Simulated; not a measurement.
# BCeRh3, PBE +U: a self-consistent calculation at fixed positions

Program: an electronic-structure code (development build), plane waves with its own PAW datasets. The cell matches entry 1511033 of the Crystallography Open Database, at 1.039 times its volume per atom.

## Input

Lengths are in Å, energies in eV and positions fractional. Keys for the starting density, mixing and convergence are left out.

```yaml
crystal:
  lattice:
    - [4.26683281, 0.0, 0.0]
    - [0.0, 4.26683281, 0.0]
    - [0.0, 0.0, 4.26683281]
  atoms:
    - { symbol: B, position: [0.5, 0.5, 0.5], spin: 0.0 }
    - { symbol: Ce, position: [0.0, 0.0, 0.0], spin: 1.0 }
    - { symbol: Rh, position: [0.0, 0.5, 0.5], spin: 1.0 }
    - { symbol: Rh, position: [0.5, 0.0, 0.5], spin: 1.0 }
    - { symbol: Rh, position: [0.5, 0.5, 0.0], spin: 1.0 }
kpoints:
  mp_grid: { grid: [4, 4, 4], shift: [0.0, 0.0, 0.0] }
magnetization:
  spin_polarized: true
scf:
  occupations: { method: fermi_dirac }
hamiltonian:
  pseudopotentials: { kind: paw }
  xc: pbe
  hubbard:
    projectors: all-electron-ortho-atomic
    sites: [{ species: Ce, l: f, u_eff: 5.43 }]
basis:
  ecutwfc: 420
```

## Result

- Free energy: -25942.7530 eV per cell, -5188.5506 eV per atom (its zero depends on the PAW datasets)
- Energy extrapolated to zero smearing: -25942.7096 eV per cell
- Valence electrons: 66
- k-points at the start of the run: 36 (the crystal's symmetry wasn't imposed)
- Spin: collinear
- Total spin moment of the cell: about 0.9 μB

Electrons near each atom are the smooth valence density's integral over a sphere (radii in Å: B 1.15, Ce 1.40, Rh 1.40). The spheres may overlap, only waves up to 11 Å⁻¹ are summed, and the values aren't ionic charges. The spin moments are the program's own, from other spheres that don't overlap.

| Atom | Electrons | Spin moment, μB |
|---|---|---|
| B 1 | 3.25 | 0.00 |
| Ce 2 | 9.44 | 0.97 |
| Rh 3 | 16.41 | -0.01 |
| Rh 4 | 16.41 | -0.02 |
| Rh 5 | 16.41 | -0.02 |

Eigenvalues of the Hubbard occupation matrices (spin up; spin down):

- Ce 2 4f: 0.01 0.01 0.01 0.01 0.01 0.01 0.99; 0.01 0.01 0.01 0.01 0.01 0.01 0.01

Long-wave Fourier components of the smooth valence density, as its integral over the cell times exp(-iG·r), in electrons:

| h k l | d, Å | Re | Im |
|---|---|---|---|
| 0 0 1 | 4.267 | -8.15 | 0.00 |
| 0 1 0 | 4.267 | -8.15 | 0.00 |
| 1 0 0 | 4.267 | -8.15 | 0.00 |
| 0 1 1 | 3.017 | -4.81 | 0.00 |
| 0 1 -1 | 3.017 | -4.81 | 0.00 |
| 1 0 1 | 3.017 | -4.80 | 0.00 |
| 1 0 -1 | 3.017 | -4.80 | 0.00 |
| 1 1 0 | 3.017 | -4.80 | 0.00 |
| 1 -1 0 | 3.017 | -4.80 | 0.00 |
| 1 1 1 | 2.463 | 28.5 | 0.00 |
| 1 1 -1 | 2.463 | 28.5 | 0.00 |
| 1 -1 1 | 2.463 | 28.5 | 0.00 |
| 1 -1 -1 | 2.463 | 28.5 | 0.00 |
| 0 0 2 | 2.133 | 24.6 | 0.00 |

This state isn't known to be the ground state. An open f shell has many self-consistent states, and a run often ends in a higher one.
